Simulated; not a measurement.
# Ag2Eu2Ge2, a composed functional: a self-consistent calculation at fixed positions

Program: an electronic-structure code (development build), plane waves with its own PAW datasets. The cell is a known structure type with other elements put in, at an estimated volume. It was generated, and needn't be a real material.

## Input

Lengths are in Å, energies in eV and positions fractional. Keys for the starting density, mixing and convergence are left out.

```yaml
crystal:
  lattice:
    - [4.551763, 0.0, 0.0]
    - [0.0, 4.551763, 0.0]
    - [0.0, 0.0, 7.779377]
  atoms:
    - { symbol: Ag, position: [0.0, 0.0, 0.0] }
    - { symbol: Ag, position: [0.5, 0.5, 0.0] }
    - { symbol: Eu, position: [0.5, 0.0, 0.6665] }
    - { symbol: Eu, position: [0.0, 0.5, 0.3335] }
    - { symbol: Ge, position: [0.5, 0.0, 0.2056] }
    - { symbol: Ge, position: [0.0, 0.5, 0.7944] }
kpoints:
  mp_grid: { grid: [4, 4, 3], shift: [0.5, 0.5, 0.0] }
magnetization:
  spin_polarized: false
scf:
  occupations: { method: fermi_dirac, width: 0.0114 }
  lower_state_search: "off"
hamiltonian:
  pseudopotentials: { kind: paw }
  xc:
    exchange: { pbe: { weight: 1.0, kappa: 0.929, mu: 0.1387 } }
    correlation: pbesol
basis:
  ecutwfc: 420
```

## Result

- Free energy: -40951.5544 eV per cell, -6825.2591 eV per atom (its zero depends on the PAW datasets)
- Energy extrapolated to zero smearing: -40951.5161 eV per cell
- Valence electrons: 100
- k-points at the start of the run: 6
- Spin: not polarised

Electrons near each atom are the smooth valence density's integral over a sphere (radii in Å: Ag 1.40, Eu 1.40, Ge 1.40). The spheres may overlap, only waves up to 11 Å⁻¹ are summed, and the values aren't ionic charges.

| Atom | Electrons |
|---|---|
| Ag 1 | 18.02 |
| Ag 2 | 18.02 |
| Eu 3 | 14.61 |
| Eu 4 | 14.61 |
| Ge 5 | 12.75 |
| Ge 6 | 12.75 |

Long-wave Fourier components of the smooth valence density, as its integral over the cell times exp(-iG·r), in electrons:

| h k l | d, Å | Re | Im |
|---|---|---|---|
| 0 0 1 | 7.779 | 27.5 | 0.00 |
| 0 1 1 | 3.929 | 0.00 | -1.00 |
| 0 1 -1 | 3.929 | 0.00 | 1.00 |
| 1 0 1 | 3.929 | 0.00 | 1.00 |
| 1 0 -1 | 3.929 | 0.00 | -1.00 |
| 0 0 2 | 3.890 | -1.07 | 0.00 |
| 1 1 0 | 3.219 | -13.9 | 0.00 |
| 1 -1 0 | 3.219 | -13.9 | 0.00 |
| 1 1 1 | 2.974 | 29.4 | 0.00 |
| 1 1 -1 | 2.974 | 29.4 | 0.00 |
| 1 -1 1 | 2.974 | 29.4 | 0.00 |
| 1 -1 -1 | 2.974 | 29.4 | 0.00 |
| 0 1 2 | 2.957 | 0.00 | -26.5 |
| 0 1 -2 | 2.957 | 0.00 | 26.5 |

This state isn't known to be the ground state.
